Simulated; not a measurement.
# LaBPb2Ru2, PBE: a self-consistent calculation at fixed positions

Program: an electronic-structure code (development build), plane waves with its own PAW datasets. The cell is a known structure type with other elements put in, then strained and with its atoms displaced. It was generated, and needn't be a real material.

## Input

Lengths are in Å, energies in eV and positions fractional. Keys for the starting density, mixing and convergence are left out.

```yaml
crystal:
  lattice:
    - [4.757954, -0.007033, -0.043292]
    - [-0.007033, 4.550497, 0.01331]
    - [-0.058209, 0.017896, 6.183669]
  atoms:
    - { symbol: La, position: [0.994339, 0.010983, 0.499362] }
    - { symbol: B, position: [0.997363, 0.99458, 0.005184] }
    - { symbol: Pb, position: [0.49048, 0.494541, 0.254223] }
    - { symbol: Pb, position: [0.50469, 0.494759, 0.751383] }
    - { symbol: Ru, position: [0.004706, 0.494167, 0.998507] }
    - { symbol: Ru, position: [0.498892, 0.010405, 0.992938] }
kpoints:
  mp_grid: { grid: [4, 4, 3], shift: [0.0, 0.0, 0.5] }
magnetization:
  spin_polarized: false
scf:
  occupations: { method: fermi_dirac }
  lower_state_search: "off"
hamiltonian:
  pseudopotentials: { kind: paw }
  xc: pbe
basis:
  ecutwfc: 420
```

## Result

- Free energy: -41975.8593 eV per cell, -6995.9765 eV per atom (its zero depends on the PAW datasets)
- Energy extrapolated to zero smearing: -41975.7624 eV per cell
- Valence electrons: 74
- k-points at the start of the run: 26
- Spin: not polarised

Electrons near each atom are the smooth valence density's integral over a sphere (radii in Å: La 1.40, B 1.15, Pb 1.40, Ru 1.40). The spheres may overlap, only waves up to 11 Å⁻¹ are summed, and the values aren't ionic charges.

| Atom | Electrons |
|---|---|
| La 1 | 8.10 |
| B 2 | 2.54 |
| Pb 3 | 12.19 |
| Pb 4 | 12.22 |
| Ru 5 | 15.04 |
| Ru 6 | 15.06 |

Long-wave Fourier components of the smooth valence density, as its integral over the cell times exp(-iG·r), in electrons:

| h k l | d, Å | Re | Im |
|---|---|---|---|
| 0 0 1 | 6.183 | 22.2 | 0.65 |
| 1 0 0 | 4.757 | -12.1 | -0.51 |
| 0 1 0 | 4.550 | -11.9 | -2.40 |
| 1 0 -1 | 3.804 | -2.71 | -0.07 |
| 1 0 1 | 3.737 | -4.24 | -1.07 |
| 0 1 1 | 3.675 | -3.33 | -0.41 |
| 0 1 -1 | 3.655 | -3.35 | -1.05 |
| 1 -1 0 | 3.293 | 1.47 | 0.09 |
| 1 1 0 | 3.284 | 1.42 | 1.26 |
| 0 0 2 | 3.091 | 9.62 | 1.55 |
| 1 -1 -1 | 2.927 | -22.2 | 0.08 |
| 1 1 -1 | 2.910 | -22.0 | 1.20 |
| 1 1 1 | 2.890 | -20.6 | 0.14 |
| 1 -1 1 | 2.886 | -20.5 | -1.04 |

This state isn't known to be the ground state.
